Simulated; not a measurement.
# Sn8Ru2Li2, PBE: a self-consistent calculation at fixed positions

Program: an electronic-structure code (development build), plane waves with its own PAW datasets. The cell is strained, with displaced atoms. It was generated, and needn't be a real material.

## Input

Lengths are in Å, energies in eV and positions fractional. Keys for the starting density, mixing and convergence are left out.

```yaml
crystal:
  lattice:
    - [-0.036431, 6.504318, 0.023968]
    - [6.536701, -0.036431, 0.041835]
    - [3.214874, 3.213742, -5.401538]
  atoms:
    - { symbol: Sn, position: [0.688892, 0.505325, 0.258212] }
    - { symbol: Sn, position: [0.551882, 0.034385, 0.262147] }
    - { symbol: Sn, position: [0.016675, 0.173213, 0.304603] }
    - { symbol: Sn, position: [0.192786, 0.68768, 0.279754] }
    - { symbol: Sn, position: [0.772225, 0.273607, 0.755924] }
    - { symbol: Sn, position: [0.964581, 0.766936, 0.72698] }
    - { symbol: Sn, position: [0.470207, 0.966714, 0.71932] }
    - { symbol: Sn, position: [0.284274, 0.481691, 0.750684] }
    - { symbol: Ru, position: [0.231739, 0.264069, 0.497169] }
    - { symbol: Ru, position: [0.719398, 0.771361, 0.523106] }
    - { symbol: Li, position: [0.984539, 0.016706, 0.020404] }
    - { symbol: Li, position: [0.525129, 0.508974, 0.989335] }
kpoints:
  mp_grid: { grid: [3, 3, 4], shift: [0.5, 0.5, 0.5] }
magnetization:
  spin_polarized: false
scf:
  occupations: { method: fermi_dirac }
  lower_state_search: "off"
hamiltonian:
  pseudopotentials: { kind: paw }
  xc: pbe
basis:
  ecutwfc: 420
```

## Result

- Free energy: -60360.7384 eV per cell, -5030.0615 eV per atom (its zero depends on the PAW datasets)
- Energy extrapolated to zero smearing: -60360.6697 eV per cell
- Valence electrons: 150
- k-points at the start of the run: 18
- Spin: not polarised

Electrons near each atom are the smooth valence density's integral over a sphere (radii in Å: Sn 1.40, Ru 1.40, Li 1.40). The spheres may overlap, only waves up to 11 Å⁻¹ are summed, and the values aren't ionic charges.

| Atom | Electrons |
|---|---|
| Sn 1 | 12.34 |
| Sn 2 | 12.46 |
| Sn 3 | 12.49 |
| Sn 4 | 12.33 |
| Sn 5 | 12.37 |
| Sn 6 | 12.46 |
| Sn 7 | 12.50 |
| Sn 8 | 12.36 |
| Ru 9 | 15.33 |
| Ru 10 | 15.57 |
| Li 11 | 3.00 |
| Li 12 | 3.22 |

Long-wave Fourier components of the smooth valence density, as its integral over the cell times exp(-iG·r), in electrons:

| h k l | d, Å | Re | Im |
|---|---|---|---|
| 0 1 0 | 5.633 | 0.65 | -0.72 |
| 1 0 0 | 5.599 | -1.72 | 3.44 |
| 0 1 1 | 5.569 | -8.85 | -2.35 |
| 1 0 1 | 5.562 | -2.07 | 1.63 |
| 0 0 1 | 5.434 | -33.1 | 2.19 |
| 1 -1 0 | 4.636 | 3.64 | 7.77 |
| 1 1 1 | 4.585 | 9.43 | -5.49 |
| 1 -1 1 | 3.534 | -16.2 | -8.15 |
| 1 1 0 | 3.529 | -12.5 | 4.60 |
| 1 -1 -1 | 3.520 | -15.2 | -5.17 |
| 1 1 2 | 3.479 | -18.0 | 1.67 |
| 0 2 1 | 3.268 | -1.89 | -10.0 |
| 2 0 1 | 3.252 | -12.2 | 3.26 |
| 0 1 -1 | 3.186 | 0.11 | 0.48 |

This state isn't known to be the ground state.
